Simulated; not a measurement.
# Ti2Te2, a composed functional: a self-consistent calculation at fixed positions

Program: an electronic-structure code (development build), plane waves with its own PAW datasets. The cell is a known structure type with other elements put in, at an estimated volume. It was generated, and needn't be a real material.

## Input

Lengths are in Å, energies in eV and positions fractional. Keys for the starting density, mixing and convergence are left out.

```yaml
crystal:
  lattice:
    - [2.031298, 3.518311, 0.0]
    - [-2.031298, 3.518311, 0.0]
    - [0.0, 0.0, 5.762982]
  atoms:
    - { symbol: Ti, position: [0.0, 0.0, 0.0], spin: 1.0 }
    - { symbol: Ti, position: [0.0, 0.0, 0.5], spin: -1.0 }
    - { symbol: Te, position: [0.33333, 0.33334, 0.25] }
    - { symbol: Te, position: [0.66666, 0.66667, 0.75] }
kpoints:
  mp_grid: { grid: [5, 5, 3], shift: [0, 0, 0] }
magnetization:
  spin_polarized: true
scf:
  occupations: { method: fermi_dirac }
hamiltonian:
  pseudopotentials: { kind: paw }
  xc: { preset: r2scan0, exx: 0.196 }
basis:
  ecutwfc: 500
```

## Result

- Free energy: -18999.2601 eV per cell, -4749.8150 eV per atom (its zero depends on the PAW datasets)
- Energy extrapolated to zero smearing: -18999.2584 eV per cell
- Valence electrons: 56
- k-points at the start of the run: 12
- Spin: collinear
- Total spin moment of the cell: about 0.0 μB

Electrons near each atom are the smooth valence density's integral over a sphere (radii in Å: Ti 1.40, Te 1.40). The spheres may overlap, only waves up to 11 Å⁻¹ are summed, and the values aren't ionic charges. The spin moments are the program's own, from other spheres that don't overlap.

| Atom | Electrons | Spin moment, μB |
|---|---|---|
| Ti 1 | 11.05 | 1.33 |
| Ti 2 | 11.05 | -1.33 |
| Te 3 | 14.47 | 0.00 |
| Te 4 | 14.47 | 0.00 |

Long-wave Fourier components of the smooth valence density, as its integral over the cell times exp(-iG·r), in electrons:

| h k l | d, Å | Re | Im |
|---|---|---|---|
| 0 1 0 | 3.518 | 5.77 | 0.00 |
| 1 0 0 | 3.518 | 5.78 | 0.00 |
| 1 1 0 | 3.518 | 5.77 | 0.00 |
| 0 1 1 | 3.003 | -16.4 | 0.00 |
| 0 1 -1 | 3.003 | 16.3 | 0.00 |
| 1 0 1 | 3.003 | -16.3 | 0.00 |
| 1 0 -1 | 3.003 | 16.4 | 0.00 |
| 1 1 1 | 3.003 | 16.3 | 0.00 |
| 1 1 -1 | 3.003 | -16.4 | 0.00 |
| 0 0 2 | 2.881 | -4.13 | 0.00 |
| 0 1 2 | 2.229 | 17.9 | 0.00 |
| 0 1 -2 | 2.229 | 17.7 | 0.00 |
| 1 0 2 | 2.229 | 17.6 | 0.00 |
| 1 0 -2 | 2.229 | 18.0 | 0.00 |

This state isn't known to be the ground state.
